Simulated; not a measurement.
# Ba2Ti2O6, PBE +U: a self-consistent calculation at fixed positions

Program: an electronic-structure code (development build), plane waves with its own PAW datasets. The cell matches entry 2100859 of the Crystallography Open Database, at 1.010 times its volume per atom.

## Input

Lengths are in Å, energies in eV and positions fractional. Keys for the starting density, mixing and convergence are left out.

```yaml
crystal:
  lattice:
    - [4.01283363, 4.01283363, 0.0]
    - [4.01283363, -4.01283363, 0.0]
    - [0.0, 0.0, 4.03109293]
  atoms:
    - { symbol: Ba, position: [0.0, 0.0, 0.0] }
    - { symbol: Ba, position: [0.5, 0.5, 0.0] }
    - { symbol: Ti, position: [0.0, 0.5, 0.49] }
    - { symbol: Ti, position: [0.5, 0.0, 0.49] }
    - { symbol: O, position: [0.0, 0.5, 0.019] }
    - { symbol: O, position: [0.5, 0.0, 0.019] }
    - { symbol: O, position: [0.25, 0.25, 0.517] }
    - { symbol: O, position: [0.75, 0.75, 0.517] }
    - { symbol: O, position: [0.25, 0.75, 0.517] }
    - { symbol: O, position: [0.75, 0.25, 0.517] }
kpoints:
  mp_grid: { grid: [3, 3, 5], shift: [0.0, 0.0, 0.5] }
magnetization:
  spin_polarized: true
scf:
  occupations: { method: fermi_dirac }
hamiltonian:
  pseudopotentials: { kind: paw }
  xc: pbe
  hubbard:
    projectors: all-electron-ortho-atomic
    sites: [{ species: Ti, l: d, u_eff: 1.98 }]
basis:
  ecutwfc: 420
```

## Result

- Free energy: -20315.6671 eV per cell, -2031.5667 eV per atom (its zero depends on the PAW datasets)
- Energy extrapolated to zero smearing: -20315.6671 eV per cell
- Valence electrons: 80
- k-points at the start of the run: 9
- Spin: collinear, with every site's spin moment under 0.01 μB

Electrons near each atom are the smooth valence density's integral over a sphere (radii in Å: Ba 1.40, Ti 1.40, O 0.95). The spheres may overlap, only waves up to 11 Å⁻¹ are summed, and the values aren't ionic charges.

| Atom | Electrons |
|---|---|
| Ba 1 | 7.45 |
| Ba 2 | 7.45 |
| Ti 3 | 11.63 |
| Ti 4 | 11.63 |
| O 5 | 5.71 |
| O 6 | 5.71 |
| O 7 | 5.71 |
| O 8 | 5.71 |
| O 9 | 5.71 |
| O 10 | 5.71 |

Long-wave Fourier components of the smooth valence density, as its integral over the cell times exp(-iG·r), in electrons:

| h k l | d, Å | Re | Im |
|---|---|---|---|
| 0 0 1 | 4.031 | -16.9 | -0.14 |
| 1 1 0 | 4.013 | -17.0 | 0.00 |
| 1 -1 0 | 4.013 | -17.0 | 0.00 |
| 1 1 1 | 2.844 | 11.1 | 1.95 |
| 1 1 -1 | 2.844 | 11.1 | -1.95 |
| 1 -1 1 | 2.844 | 11.1 | 1.95 |
| 1 -1 -1 | 2.844 | 11.1 | -1.95 |
| 0 2 0 | 2.837 | 11.0 | 0.00 |
| 2 0 0 | 2.837 | 11.0 | 0.00 |
| 0 2 1 | 2.320 | 14.1 | -3.18 |
| 0 2 -1 | 2.320 | 14.1 | 3.18 |
| 2 0 1 | 2.320 | 14.1 | -3.18 |
| 2 0 -1 | 2.320 | 14.1 | 3.18 |
| 0 0 2 | 2.015 | 29.4 | -2.91 |

This state isn't known to be the ground state.
